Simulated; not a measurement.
# Si4N6Na2, a composed functional: a self-consistent calculation at fixed positions

Program: an electronic-structure code (development build), plane waves with its own PAW datasets. The cell is strained, with displaced atoms. It was generated, and needn't be a real material.

## Input

Lengths are in Å, energies in eV and positions fractional. Keys for the starting density, mixing and convergence are left out.

```yaml
crystal:
  lattice:
    - [4.787714, 2.772541, 0.005351]
    - [4.766959, -2.736825, 0.008813]
    - [-0.007297, 0.00307, -4.922786]
  atoms:
    - { symbol: Si, position: [0.007021, 0.320032, 0.999021] }
    - { symbol: Si, position: [0.989684, 0.66075, 0.499067] }
    - { symbol: Si, position: [0.663022, 0.980399, 0.980402] }
    - { symbol: Si, position: [0.326926, 0.006355, 0.484891] }
    - { symbol: "N", position: [0.077967, 0.37068, 0.641039] }
    - { symbol: "N", position: [0.889147, 0.641924, 0.135549] }
    - { symbol: "N", position: [0.62839, 0.912892, 0.637126] }
    - { symbol: "N", position: [0.383097, 0.078764, 0.143791] }
    - { symbol: "N", position: [0.183184, 0.807389, 0.522574] }
    - { symbol: "N", position: [0.81019, 0.161902, 0.042484] }
    - { symbol: Na, position: [0.358524, 0.653126, 0.007162] }
    - { symbol: Na, position: [0.656709, 0.35142, 0.543808] }
kpoints:
  mp_grid: { grid: [4, 4, 4], shift: [0.0, 0.5, 0.0] }
magnetization:
  spin_polarized: false
scf:
  occupations: { method: methfessel_paxton, width: 0.1451 }
  lower_state_search: "off"
hamiltonian:
  pseudopotentials: { kind: paw }
  xc: { exchange: { b88: 0.42, pbe: 0.58 }, correlation: pbe }
basis:
  ecutwfc: 420
```

## Result

- Free energy: -7838.4726 eV per cell, -653.2060 eV per atom (its zero depends on the PAW datasets)
- Energy extrapolated to zero smearing: -7838.4726 eV per cell
- Valence electrons: 64
- k-points at the start of the run: 32
- Spin: not polarised

Electrons near each atom are the smooth valence density's integral over a sphere (radii in Å: Si 1.40, N 1.02, Na 1.40). The spheres may overlap, only waves up to 11 Å⁻¹ are summed, and the values aren't ionic charges.

| Atom | Electrons |
|---|---|
| Si 1 | 5.18 |
| Si 2 | 5.80 |
| Si 3 | 6.40 |
| Si 4 | 5.62 |
| N 5 | 5.30 |
| N 6 | 5.25 |
| N 7 | 5.31 |
| N 8 | 5.33 |
| N 9 | 5.26 |
| N 10 | 5.24 |
| Na 11 | 8.38 |
| Na 12 | 8.41 |

Long-wave Fourier components of the smooth valence density, as the integral over the cell of the density times exp(-iG·r), in electrons:

| h k l | d, Å | Re | Im |
|---|---|---|---|
| 0 0 1 | 4.923 | 0.17 | 1.23 |
| 1 0 0 | 4.788 | -2.41 | 1.53 |
| 1 1 0 | 4.777 | 2.35 | -0.69 |
| 0 1 0 | 4.757 | -0.85 | 1.02 |
| 1 1 -1 | 3.433 | -0.03 | -0.95 |
| 1 0 -1 | 3.433 | 0.32 | -2.08 |
| 1 0 1 | 3.432 | -2.69 | -2.83 |
| 0 1 -1 | 3.425 | -1.04 | 5.19 |
| 1 1 1 | 3.423 | 0.06 | 1.47 |
| 0 1 1 | 3.417 | 2.68 | 1.87 |
| 2 1 0 | 2.766 | -9.52 | -0.17 |
| 1 -1 0 | 2.755 | -12.5 | 0.49 |
| 1 2 0 | 2.748 | -9.00 | 1.05 |
| 0 0 2 | 2.461 | 16.5 | -17.6 |

This state isn't known to be the ground state.
